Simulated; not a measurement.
# Ni2Ti2O6, PBE +U: a self-consistent calculation at fixed positions

Program: an electronic-structure code (development build), plane waves with its own PAW datasets. The cell matches entry 1010026 of the Crystallography Open Database, at 0.972 times its volume per atom.

## Input

Lengths are in Å, energies in eV and positions fractional. Keys for the starting density, mixing and convergence are left out.

```yaml
crystal:
  lattice:
    - [5.39947059, 0.0, 0.0]
    - [3.08696155, 4.43000308, 0.0]
    - [3.08696155, 1.61142989, 4.12652311]
  atoms:
    - { symbol: Ni, position: [0.353, 0.353, 0.353] }
    - { symbol: Ni, position: [0.647, 0.647, 0.647] }
    - { symbol: Ti, position: [0.142, 0.142, 0.142] }
    - { symbol: Ti, position: [0.858, 0.858, 0.858] }
    - { symbol: O, position: [0.555, 0.945, 0.25] }
    - { symbol: O, position: [0.25, 0.555, 0.945] }
    - { symbol: O, position: [0.945, 0.25, 0.555] }
    - { symbol: O, position: [0.445, 0.055, 0.75] }
    - { symbol: O, position: [0.75, 0.445, 0.055] }
    - { symbol: O, position: [0.055, 0.75, 0.445] }
kpoints:
  mp_grid: { grid: [4, 4, 4], shift: [0.5, 0.5, 0.5] }
magnetization:
  spin_polarized: true
scf:
  occupations: { method: fermi_dirac, width: 0.0139 }
hamiltonian:
  pseudopotentials: { kind: paw }
  xc: pbe
  hubbard:
    projectors: all-electron-ortho-atomic
    sites:
      - { species: Ni, l: d, u_eff: 3.41 }
      - { species: Ti, l: d, u_eff: 4.41 }
total_charge: 1
basis:
  ecutwfc: 420
```

## Result

- Free energy: -20091.0048 eV per cell, -2009.1005 eV per atom (its zero depends on the PAW datasets)
- Energy extrapolated to zero smearing: -20091.0027 eV per cell
- Valence electrons: 95
- k-points at the start of the run: 12
- Spin: collinear
- Total spin moment of the cell: about 3.0 μB

Electrons near each atom are the smooth valence density's integral over a sphere (radii in Å: Ni 1.38, Ti 1.40, O 0.95). The spheres may overlap, only waves up to 11 Å⁻¹ are summed, and the values aren't ionic charges. The spin moments are the program's own, from other spheres that don't overlap.

| Atom | Electrons | Spin moment, μB |
|---|---|---|
| Ni 1 | 17.91 | 1.40 |
| Ni 2 | 17.91 | 1.40 |
| Ti 3 | 11.53 | 0.09 |
| Ti 4 | 11.53 | 0.09 |
| O 5 | 5.72 | -0.03 |
| O 6 | 5.72 | -0.03 |
| O 7 | 5.72 | -0.03 |
| O 8 | 5.72 | -0.03 |
| O 9 | 5.72 | -0.03 |
| O 10 | 5.72 | -0.03 |

Long-wave Fourier components of the smooth valence density, as its integral over the cell times exp(-iG·r), in electrons:

| h k l | d, Å | Re | Im |
|---|---|---|---|
| 1 1 1 | 4.564 | 12.6 | 0.00 |
| 0 0 1 | 4.127 | -7.37 | 0.00 |
| 1 0 0 | 4.127 | -7.37 | 0.00 |
| 0 1 0 | 4.127 | -7.37 | 0.00 |
| 1 0 1 | 3.658 | -14.5 | 0.00 |
| 0 1 1 | 3.658 | -14.5 | 0.00 |
| 1 1 0 | 3.658 | -14.5 | 0.00 |
| 1 1 2 | 2.685 | -30.7 | 0.00 |
| 1 2 1 | 2.685 | -30.7 | 0.00 |
| 2 1 1 | 2.685 | -30.7 | 0.00 |
| 0 1 -1 | 2.499 | 25.2 | 0.00 |
| 1 0 -1 | 2.499 | 25.2 | 0.00 |
| 1 -1 0 | 2.499 | 25.2 | 0.00 |
| 2 1 2 | 2.314 | -0.63 | 0.00 |

This state isn't known to be the ground state.
